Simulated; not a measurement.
# CeO3V, HSE06: a self-consistent calculation at fixed positions

Program: an electronic-structure code (development build), plane waves with its own PAW datasets. The cell is a known structure type with other elements put in, at an estimated volume. It was generated, and needn't be a real material.

## Input

Lengths are in Å, energies in eV and positions fractional. Keys for the starting density, mixing and convergence are left out.

```yaml
crystal:
  lattice:
    - [3.900006, 0.0, 0.0]
    - [0.0, 3.900006, 0.0]
    - [0.0, 0.0, 3.900006]
  atoms:
    - { symbol: Ce, position: [0.0, 0.0, 0.0], spin: 1.0 }
    - { symbol: O, position: [0.5, 0.5, 0.0] }
    - { symbol: O, position: [0.0, 0.5, 0.5] }
    - { symbol: O, position: [0.5, 0.0, 0.5] }
    - { symbol: V, position: [0.5, 0.5, 0.5], spin: 2.0 }
kpoints:
  mp_grid: { grid: [5, 5, 5], shift: [0, 0, 0] }
magnetization:
  spin_polarized: true
scf:
  occupations: { method: gaussian, width: 0.0462 }
hamiltonian:
  pseudopotentials: { kind: paw }
  xc: hse06
basis:
  ecutwfc: 420
```

## Result

- Free energy: -11199.5289 eV per cell, -2239.9058 eV per atom (its zero depends on the PAW datasets)
- Energy extrapolated to zero smearing: -11199.5289 eV per cell
- Valence electrons: 43
- k-points at the start of the run: 10
- Spin: collinear
- Total spin moment of the cell: about 3.0 μB

Electrons near each atom are the smooth valence density's integral over a sphere (radii in Å: Ce 1.40, O 0.95, V 1.40). The spheres may overlap, only waves up to 11 Å⁻¹ are summed, and the values aren't ionic charges. The spin moments are the program's own, from other spheres that don't overlap.

| Atom | Electrons | Spin moment, μB |
|---|---|---|
| Ce 1 | 9.11 | 1.00 |
| O 2 | 5.79 | 0.01 |
| O 3 | 5.79 | 0.01 |
| O 4 | 5.79 | 0.01 |
| V 5 | 13.35 | 1.46 |

Long-wave Fourier components of the smooth valence density, as the integral over the cell of the density times exp(-iG·r), in electrons:

| h k l | d, Å | Re | Im |
|---|---|---|---|
| 0 0 1 | 3.900 | -8.36 | 0.00 |
| 0 1 0 | 3.900 | -8.36 | 0.00 |
| 1 0 0 | 3.900 | -8.36 | 0.00 |
| 0 1 1 | 2.758 | 7.45 | 0.00 |
| 0 1 -1 | 2.758 | 7.35 | 0.00 |
| 1 0 1 | 2.758 | 7.45 | 0.00 |
| 1 0 -1 | 2.758 | 7.35 | 0.00 |
| 1 1 0 | 2.758 | 7.45 | 0.00 |
| 1 -1 0 | 2.758 | 7.35 | 0.00 |
| 1 1 1 | 2.252 | 6.51 | 0.00 |
| 1 1 -1 | 2.252 | 6.58 | 0.00 |
| 1 -1 1 | 2.252 | 6.58 | 0.00 |
| 1 -1 -1 | 2.252 | 6.58 | 0.00 |
| 0 0 2 | 1.950 | 15.7 | 0.00 |

A later search on this cell and these settings reached a state 1.1 meV per atom lower, so the state above isn't the ground state. A hybrid can settle in a wrong state on a partly filled d or f shell, so these values are doubtful.
